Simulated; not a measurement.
# Ru12In, r2SCAN: a self-consistent calculation at fixed positions

Program: an electronic-structure code (development build), plane waves with its own PAW datasets. The system is an isolated atom, molecule or cluster in a periodic box.

## Input

Lengths are in Å, energies in eV and positions fractional. Keys for the starting density, mixing and convergence are left out.

```yaml
crystal:
  lattice:
    - [13.387234, 0.0, 0.0]
    - [0.0, 13.387234, 0.0]
    - [0.0, 0.0, 13.387234]
  atoms:
    - { symbol: Ru, position: [0.69351982, 0.435493393, 0.435493393] }
    - { symbol: Ru, position: [0.564506607, 0.30648018, 0.435493393] }
    - { symbol: Ru, position: [0.564506607, 0.435493393, 0.30648018] }
    - { symbol: Ru, position: [0.435493393, 0.69351982, 0.435493393] }
    - { symbol: Ru, position: [0.435493393, 0.564506607, 0.30648018] }
    - { symbol: Ru, position: [0.30648018, 0.564506607, 0.435493393] }
    - { symbol: Ru, position: [0.435493393, 0.435493393, 0.69351982] }
    - { symbol: Ru, position: [0.435493393, 0.30648018, 0.564506607] }
    - { symbol: Ru, position: [0.30648018, 0.435493393, 0.564506607] }
    - { symbol: Ru, position: [0.69351982, 0.564506607, 0.564506607] }
    - { symbol: Ru, position: [0.564506607, 0.564506607, 0.69351982] }
    - { symbol: Ru, position: [0.564506607, 0.69351982, 0.564506607] }
    - { symbol: In, position: [0.5, 0.5, 0.5] }
kpoints:
  mp_grid: { grid: [1, 1, 1], shift: [0.0, 0.0, 0.0] }
magnetization:
  spin_polarized: false
scf:
  occupations: { method: fermi_dirac }
  lower_state_search: "off"
hamiltonian:
  pseudopotentials: { kind: paw }
  xc: r2scan
basis:
  ecutwfc: 500
```

## Result

- Free energy: -76261.0337 eV per cell, -5866.2334 eV per atom (its zero depends on the PAW datasets)
- Energy extrapolated to zero smearing: -76260.5516 eV per cell
- Valence electrons: 205
- k-points at the start of the run: 1
- Spin: not polarised

Electrons near each atom are the smooth valence density's integral over a sphere (radii in Å: Ru 1.40, In 1.40). The spheres may overlap, only waves up to 11 Å⁻¹ are summed, and the values aren't ionic charges.

| Atom | Electrons |
|---|---|
| Ru 1 | 15.12 |
| Ru 2 | 15.12 |
| Ru 3 | 15.12 |
| Ru 4 | 15.12 |
| Ru 5 | 15.12 |
| Ru 6 | 15.12 |
| Ru 7 | 15.12 |
| Ru 8 | 15.12 |
| Ru 9 | 15.12 |
| Ru 10 | 15.12 |
| Ru 11 | 15.12 |
| Ru 12 | 15.12 |
| In 13 | 11.56 |

Long-wave Fourier components of the smooth valence density, as its integral over the cell times exp(-iG·r), in electrons:

| h k l | d, Å | Re | Im |
|---|---|---|---|
| 0 0 1 | 13.387 | -149 | 0.00 |
| 0 1 0 | 13.387 | -149 | 0.00 |
| 1 0 0 | 13.387 | -149 | 0.00 |
| 0 1 1 | 9.466 | 102 | 0.00 |
| 0 1 -1 | 9.466 | 102 | 0.00 |
| 1 0 1 | 9.466 | 102 | 0.00 |
| 1 0 -1 | 9.466 | 102 | 0.00 |
| 1 1 0 | 9.466 | 102 | 0.00 |
| 1 -1 0 | 9.466 | 102 | 0.00 |
| 1 1 1 | 7.729 | -64.0 | -25.6 |
| 1 1 -1 | 7.729 | -64.0 | 25.6 |
| 1 -1 1 | 7.729 | -64.0 | 25.6 |
| 1 -1 -1 | 7.729 | -64.0 | -25.6 |
| 0 0 2 | 6.694 | 46.9 | 0.00 |

This state isn't known to be the ground state.
